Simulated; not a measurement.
# F4Ni2, a composed functional: a self-consistent calculation at fixed positions

Program: an electronic-structure code (development build), plane waves with its own PAW datasets. The cell is strained, with displaced atoms. It was generated, and needn't be a real material.

## Input

Lengths are in Å, energies in eV and positions fractional. Keys for the starting density, mixing and convergence are left out.

```yaml
crystal:
  lattice:
    - [4.600197, -0.088177, 0.028692]
    - [-0.088177, 4.585923, 0.035532]
    - [0.019028, 0.023564, 2.985369]
  atoms:
    - { symbol: F, position: [0.304883, 0.300486, 0.003837] }
    - { symbol: F, position: [0.181001, 0.800769, 0.49453] }
    - { symbol: F, position: [0.702163, 0.693804, 0.990211] }
    - { symbol: F, position: [0.799998, 0.196977, 0.501028] }
    - { symbol: Ni, position: [0.00874, 0.988779, 0.002026], spin: 2.0 }
    - { symbol: Ni, position: [0.498622, 0.496706, 0.512681], spin: -2.0 }
kpoints:
  mp_grid: { grid: [2, 2, 4], shift: [0, 0, 0] }
magnetization:
  spin_polarized: true
scf:
  occupations: { method: fermi_dirac, width: 0.015 }
hamiltonian:
  pseudopotentials: { kind: paw }
  xc:
    exchange: pbe
    correlation: pbe
    exx: { coeff: 0.347, omega: 0.254 }
basis:
  ecutwfc: 420
```

## Result

The hybrid ran on the mesh above. Its free energy and density were then corrected to a 4×4×6 mesh, by adding the change that a PBE run showed between the two meshes.

- Free energy: -14910.8586 eV per cell, -2485.1431 eV per atom (its zero depends on the PAW datasets)
- Valence electrons: 64
- k-points at the start of the run: 12
- Spin: collinear
- Total spin moment of the cell: about 0.0 μB

Electrons near each atom are the smooth valence density's integral over a sphere (radii in Å: F 0.96, Ni 1.38). The spheres may overlap, only waves up to 11 Å⁻¹ are summed, and the values aren't ionic charges. The spin moments are the program's own, from other spheres that don't overlap.

| Atom | Electrons | Spin moment, μB |
|---|---|---|
| F 1 | 6.84 | -0.03 |
| F 2 | 6.84 | 0.04 |
| F 3 | 6.83 | -0.03 |
| F 4 | 6.80 | 0.02 |
| Ni 5 | 17.95 | 1.75 |
| Ni 6 | 17.78 | -1.76 |

Long-wave Fourier components of the smooth valence density, as its integral over the cell times exp(-iG·r), in electrons:

| h k l | d, Å | Re | Im |
|---|---|---|---|
| 1 0 0 | 4.597 | 0.60 | -0.59 |
| 0 1 0 | 4.583 | -0.13 | 0.70 |
| 1 -1 0 | 3.310 | 30.5 | -2.84 |
| 1 1 0 | 3.185 | 29.8 | 1.41 |
| 0 0 1 | 2.985 | 0.03 | 0.95 |
| 0 1 1 | 2.520 | 17.9 | -0.21 |
| 1 0 1 | 2.519 | 17.2 | -1.98 |
| 1 0 -1 | 2.489 | 18.3 | 0.52 |
| 0 1 -1 | 2.483 | 18.1 | 2.26 |
| 2 0 0 | 2.299 | 9.21 | -1.56 |
| 0 2 0 | 2.292 | 8.67 | 1.77 |
| 1 -1 -1 | 2.219 | 15.8 | -2.31 |
| 1 -1 1 | 2.214 | 15.5 | -0.26 |
| 1 1 1 | 2.200 | -15.6 | -0.21 |

This state isn't known to be the ground state.
